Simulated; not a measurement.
# SmRu2Si2, a composed functional +U: a self-consistent calculation at fixed positions

Program: an electronic-structure code (development build), plane waves with its own PAW datasets. The cell is a known structure type with other elements put in, at an estimated volume. It was generated, and needn't be a real material.

## Input

Lengths are in Å, energies in eV and positions fractional. Keys for the starting density, mixing and convergence are left out.

```yaml
crystal:
  lattice:
    - [0.0, 4.091325, 0.0]
    - [4.091325, 0.0, 0.0]
    - [2.045663, 2.045663, -4.901504]
  atoms:
    - { symbol: Sm, position: [0.0, 0.0, 0.0] }
    - { symbol: Ru, position: [0.75, 0.25, 0.5] }
    - { symbol: Ru, position: [0.25, 0.75, 0.5] }
    - { symbol: Si, position: [0.368, 0.368, 0.264] }
    - { symbol: Si, position: [0.632, 0.632, 0.736] }
kpoints:
  mp_grid: { grid: [5, 5, 4], shift: [0.5, 0.5, 0.0] }
magnetization:
  spin_polarized: false
scf:
  occupations: { method: fermi_dirac }
hamiltonian:
  pseudopotentials: { kind: paw }
  xc:
    exchange: { pbe: { weight: 1.0, kappa: 0.832, mu: 0.118 } }
    correlation: lyp
  hubbard:
    projectors: all-electron-ortho-atomic
    sites: [{ species: Sm, l: f, u_eff: 4.21 }]
basis:
  ecutwfc: 420
```

## Result

- Free energy: -20958.2186 eV per cell, -4191.6437 eV per atom (its zero depends on the PAW datasets)
- Energy extrapolated to zero smearing: -20958.1432 eV per cell
- Valence electrons: 56
- k-points at the start of the run: 51 (the crystal's symmetry wasn't imposed)
- Spin: not polarised

Electrons near each atom are the smooth valence density's integral over a sphere (radii in Å: Sm 1.40, Ru 1.40, Si 1.40). The spheres may overlap, only waves up to 11 Å⁻¹ are summed, and the values aren't ionic charges.

| Atom | Electrons |
|---|---|
| Sm 1 | 13.80 |
| Ru 2 | 15.57 |
| Ru 3 | 15.57 |
| Si 4 | 4.08 |
| Si 5 | 4.08 |

Eigenvalues of the Hubbard occupation matrices (for one spin):

- Sm 1 4f: 0.01 0.01 0.01 0.01 0.92 0.93 0.96

Long-wave Fourier components of the smooth valence density, as its integral over the cell times exp(-iG·r), in electrons:

| h k l | d, Å | Re | Im |
|---|---|---|---|
| 0 0 1 | 4.902 | -14.5 | 0.00 |
| 0 1 1 | 3.776 | 8.11 | 0.00 |
| 1 0 1 | 3.776 | 8.12 | 0.00 |
| 0 1 0 | 3.776 | 8.11 | 0.00 |
| 1 0 0 | 3.776 | 8.12 | 0.00 |
| 1 -1 0 | 2.893 | -8.33 | 0.00 |
| 1 1 1 | 2.893 | -8.33 | 0.00 |
| 0 1 2 | 2.553 | 8.35 | 0.00 |
| 1 0 2 | 2.553 | 8.35 | 0.00 |
| 0 1 -1 | 2.553 | 8.36 | 0.00 |
| 1 0 -1 | 2.553 | 8.35 | 0.00 |
| 1 1 2 | 2.491 | 22.8 | 0.00 |
| 1 -1 1 | 2.491 | 22.8 | 0.00 |
| 1 -1 -1 | 2.491 | 22.8 | 0.00 |

This state isn't known to be the ground state.
